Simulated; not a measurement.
# Cr4Ga2O8, PBE: a self-consistent calculation at fixed positions

Program: an electronic-structure code (development build), plane waves with its own PAW datasets. The cell is a known structure type with other elements put in, then strained and with its atoms displaced. It was generated, and needn't be a real material.

## Input

Lengths are in Å, energies in eV and positions fractional. Keys for the starting density, mixing and convergence are left out.

```yaml
crystal:
  lattice:
    - [-2.693931, -0.015505, 4.743748]
    - [2.935198, -0.067187, 4.887241]
    - [2.763951, 5.735585, 0.023583]
  atoms:
    - { symbol: Cr, position: [0.462604, 0.544661, 0.219323] }
    - { symbol: Cr, position: [0.777525, 0.791218, 0.231083] }
    - { symbol: Cr, position: [0.572358, 0.475507, 0.792873] }
    - { symbol: Cr, position: [0.217178, 0.259292, 0.737929] }
    - { symbol: Ga, position: [0.158766, 0.101069, 0.271849] }
    - { symbol: Ga, position: [0.87099, 0.890333, 0.723614] }
    - { symbol: O, position: [0.332571, 0.148265, 0.06238] }
    - { symbol: O, position: [0.158206, 0.314609, 0.403083] }
    - { symbol: O, position: [0.262937, 0.806375, 0.38026] }
    - { symbol: O, position: [0.755358, 0.263111, 0.072574] }
    - { symbol: O, position: [0.669781, 0.891321, 0.872008] }
    - { symbol: O, position: [0.852077, 0.688585, 0.589214] }
    - { symbol: O, position: [0.775511, 0.194078, 0.584123] }
    - { symbol: O, position: [0.189606, 0.756311, 0.934477] }
kpoints:
  mp_grid: { grid: [4, 4, 3], shift: [0.5, 0.5, 0.5] }
magnetization:
  spin_polarized: false
scf:
  occupations: { method: fermi_dirac }
  lower_state_search: "off"
hamiltonian:
  pseudopotentials: { kind: paw }
  xc: pbe
basis:
  ecutwfc: 420
```

## Result

- Free energy: -25601.3182 eV per cell, -1828.6656 eV per atom (its zero depends on the PAW datasets)
- Energy extrapolated to zero smearing: -25601.0188 eV per cell
- Valence electrons: 130
- k-points at the start of the run: 24
- Spin: not polarised

Electrons near each atom are the smooth valence density's integral over a sphere (radii in Å: Cr 1.40, Ga 1.40, O 0.95). The spheres may overlap, only waves up to 11 Å⁻¹ are summed, and the values aren't ionic charges.

| Atom | Electrons |
|---|---|
| Cr 1 | 13.72 |
| Cr 2 | 13.13 |
| Cr 3 | 13.76 |
| Cr 4 | 13.53 |
| Ga 5 | 15.85 |
| Ga 6 | 17.02 |
| O 7 | 5.72 |
| O 8 | 5.83 |
| O 9 | 6.10 |
| O 10 | 5.81 |
| O 11 | 5.86 |
| O 12 | 5.85 |
| O 13 | 5.90 |
| O 14 | 5.88 |

Long-wave Fourier components of the smooth valence density, as its integral over the cell times exp(-iG·r), in electrons:

| h k l | d, Å | Re | Im |
|---|---|---|---|
| 0 0 1 | 5.760 | 3.57 | 0.27 |
| 1 1 0 | 4.810 | 0.41 | 0.95 |
| 0 1 0 | 4.599 | 3.56 | 0.70 |
| 0 1 1 | 4.521 | 5.03 | -1.05 |
| 1 0 0 | 4.403 | -0.44 | 1.36 |
| 1 0 -1 | 4.383 | -0.90 | -2.02 |
| 1 1 -1 | 3.722 | 22.8 | 3.80 |
| 1 1 1 | 3.663 | -11.2 | -0.75 |
| 0 1 -1 | 3.073 | -5.59 | 2.72 |
| 0 1 2 | 3.003 | -4.55 | -4.82 |
| 1 0 1 | 2.996 | -24.1 | 4.18 |
| 1 0 -2 | 2.977 | -13.3 | 1.70 |
| 0 0 2 | 2.880 | -36.4 | -0.90 |
| 1 -1 -1 | 2.812 | -3.32 | -4.25 |

This state isn't known to be the ground state.
